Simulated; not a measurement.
# YCr2O6, a composed functional: a self-consistent calculation at fixed positions

Program: an electronic-structure code (development build), plane waves with its own PAW datasets. The cell is a known structure type with other elements put in, at an estimated volume. It was generated, and needn't be a real material.

## Input

Lengths are in Å, energies in eV and positions fractional. Keys for the starting density, mixing and convergence are left out.

```yaml
crystal:
  lattice:
    - [4.97753947, 0.0, 0.0]
    - [-2.48876973, 4.310679, 0.0]
    - [0.0, 0.0, 4.61045892]
  atoms:
    - { symbol: "Y", position: [0.0, 0.0, 0.0] }
    - { symbol: Cr, position: [0.3333, 0.6667, 0.5] }
    - { symbol: Cr, position: [0.6667, 0.3333, 0.5] }
    - { symbol: O, position: [0.3405, 0.0, 0.2647] }
    - { symbol: O, position: [0.0, 0.3405, 0.2647] }
    - { symbol: O, position: [0.6595, 0.6595, 0.2647] }
    - { symbol: O, position: [0.0, 0.6595, 0.7353] }
    - { symbol: O, position: [0.6595, 0.0, 0.7353] }
    - { symbol: O, position: [0.3405, 0.3405, 0.7353] }
kpoints:
  mp_grid: { grid: [4, 4, 4], shift: [0.0, 0.0, 0.0] }
magnetization:
  spin_polarized: false
scf:
  occupations: { method: fermi_dirac }
  lower_state_search: "off"
hamiltonian:
  pseudopotentials: { kind: paw }
  xc: { exchange: r2scan, correlation: pbe }
basis:
  ecutwfc: 500
```

## Result

- Free energy: -14038.7827 eV per cell, -1559.8647 eV per atom (its zero depends on the PAW datasets)
- Energy extrapolated to zero smearing: -14038.6227 eV per cell
- Valence electrons: 75
- k-points at the start of the run: 24
- Spin: not polarised

Electrons near each atom are the smooth valence density's integral over a sphere (radii in Å: Y 1.40, Cr 1.40, O 0.95). The spheres may overlap, only waves up to 11 Å⁻¹ are summed, and the values aren't ionic charges.

| Atom | Electrons |
|---|---|
| Y 1 | 9.56 |
| Cr 2 | 14.10 |
| Cr 3 | 14.10 |
| O 4 | 5.73 |
| O 5 | 5.73 |
| O 6 | 5.72 |
| O 7 | 5.73 |
| O 8 | 5.73 |
| O 9 | 5.72 |

Long-wave Fourier components of the smooth valence density, as its integral over the cell times exp(-iG·r), in electrons:

| h k l | d, Å | Re | Im |
|---|---|---|---|
| 0 0 1 | 4.611 | -17.9 | 0.00 |
| 0 1 0 | 4.311 | -4.51 | 0.00 |
| 1 0 0 | 4.311 | -4.51 | 0.00 |
| 1 -1 0 | 4.311 | -4.53 | 0.00 |
| 0 1 1 | 3.149 | 15.0 | 0.00 |
| 0 1 -1 | 3.149 | 15.0 | 0.00 |
| 1 0 1 | 3.149 | 15.0 | 0.00 |
| 1 0 -1 | 3.149 | 15.0 | 0.00 |
| 1 -1 1 | 3.149 | 15.0 | 0.00 |
| 1 -1 -1 | 3.149 | 15.0 | 0.00 |
| 1 1 0 | 2.489 | 8.55 | 0.00 |
| 1 -2 0 | 2.489 | 8.55 | 0.00 |
| 2 -1 0 | 2.489 | 8.55 | 0.00 |
| 0 0 2 | 2.305 | -2.47 | 0.00 |

This state isn't known to be the ground state.
